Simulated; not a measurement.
# Se8Sr4As2, r2SCAN: a self-consistent calculation at fixed positions

Program: an electronic-structure code (development build), plane waves with its own PAW datasets. The cell is a known structure type with other elements put in, at an estimated volume. It was generated, and needn't be a real material.

## Input

Lengths are in Å, energies in eV and positions fractional. Keys for the starting density, mixing and convergence are left out.

```yaml
crystal:
  lattice:
    - [-10.369095, 0.0, 0.0]
    - [0.0, -5.315119, 3.736161]
    - [0.0, 5.315119, 3.736161]
  atoms:
    - { symbol: Se, position: [0.4381, 0.1397, 0.5761] }
    - { symbol: Se, position: [0.5619, 0.5761, 0.1397] }
    - { symbol: Se, position: [0.0619, 0.1397, 0.5761] }
    - { symbol: Se, position: [0.9381, 0.5761, 0.1397] }
    - { symbol: Sr, position: [0.75, 0.3625, 0.7417] }
    - { symbol: Sr, position: [0.25, 0.7417, 0.3625] }
    - { symbol: Se, position: [0.75, 0.8363, 0.6957] }
    - { symbol: Se, position: [0.25, 0.6957, 0.8363] }
    - { symbol: As, position: [0.75, 0.7632, 0.3122] }
    - { symbol: As, position: [0.25, 0.3122, 0.7632] }
    - { symbol: Se, position: [0.75, 0.1121, 0.2645] }
    - { symbol: Se, position: [0.25, 0.2645, 0.1121] }
    - { symbol: Sr, position: [0.0, 0.0, 0.0] }
    - { symbol: Sr, position: [0.5, 0.0, 0.0] }
kpoints:
  mp_grid: { grid: [2, 3, 3], shift: [0.5, 0.0, 0.0] }
magnetization:
  spin_polarized: false
scf:
  occupations: { method: gaussian, width: 0.0497 }
  lower_state_search: "off"
hamiltonian:
  pseudopotentials: { kind: paw }
  xc: r2scan
basis:
  ecutwfc: 500
```

## Result

- Free energy: -67792.4205 eV per cell, -4842.3157 eV per atom (its zero depends on the PAW datasets)
- Energy extrapolated to zero smearing: -67792.4158 eV per cell
- Valence electrons: 198
- k-points at the start of the run: 4
- Spin: not polarised

Electrons near each atom are the smooth valence density's integral over a sphere (radii in Å: Se 1.40, Sr 1.40, As 1.40). The spheres may overlap, only waves up to 11 Å⁻¹ are summed, and the values aren't ionic charges.

| Atom | Electrons |
|---|---|
| Se 1 | 15.06 |
| Se 2 | 15.06 |
| Se 3 | 15.06 |
| Se 4 | 15.06 |
| Sr 5 | 7.98 |
| Sr 6 | 7.98 |
| Se 7 | 15.12 |
| Se 8 | 15.12 |
| As 9 | 14.21 |
| As 10 | 14.21 |
| Se 11 | 15.15 |
| Se 12 | 15.15 |
| Sr 13 | 7.99 |
| Sr 14 | 7.99 |

Long-wave Fourier components of the smooth valence density, as its integral over the cell times exp(-iG·r), in electrons:

| h k l | d, Å | Re | Im |
|---|---|---|---|
| 0 0 1 | 6.113 | 11.3 | -3.90 |
| 0 1 0 | 6.113 | 11.3 | -3.90 |
| 0 1 -1 | 5.315 | -38.0 | 0.00 |
| 1 0 1 | 5.266 | 28.5 | -9.21 |
| 1 0 -1 | 5.266 | -28.5 | -9.21 |
| 1 1 0 | 5.266 | -28.5 | 9.21 |
| 1 -1 0 | 5.266 | 28.5 | 9.21 |
| 2 0 0 | 5.184 | -41.3 | 0.00 |
| 1 1 -1 | 4.730 | 4.78 | 0.00 |
| 1 -1 1 | 4.730 | -4.78 | 0.00 |
| 2 0 1 | 3.954 | 4.29 | -9.81 |
| 2 0 -1 | 3.954 | 4.29 | 9.81 |
| 2 1 0 | 3.954 | 4.29 | -9.81 |
| 2 -1 0 | 3.954 | 4.29 | 9.81 |

This state isn't known to be the ground state.
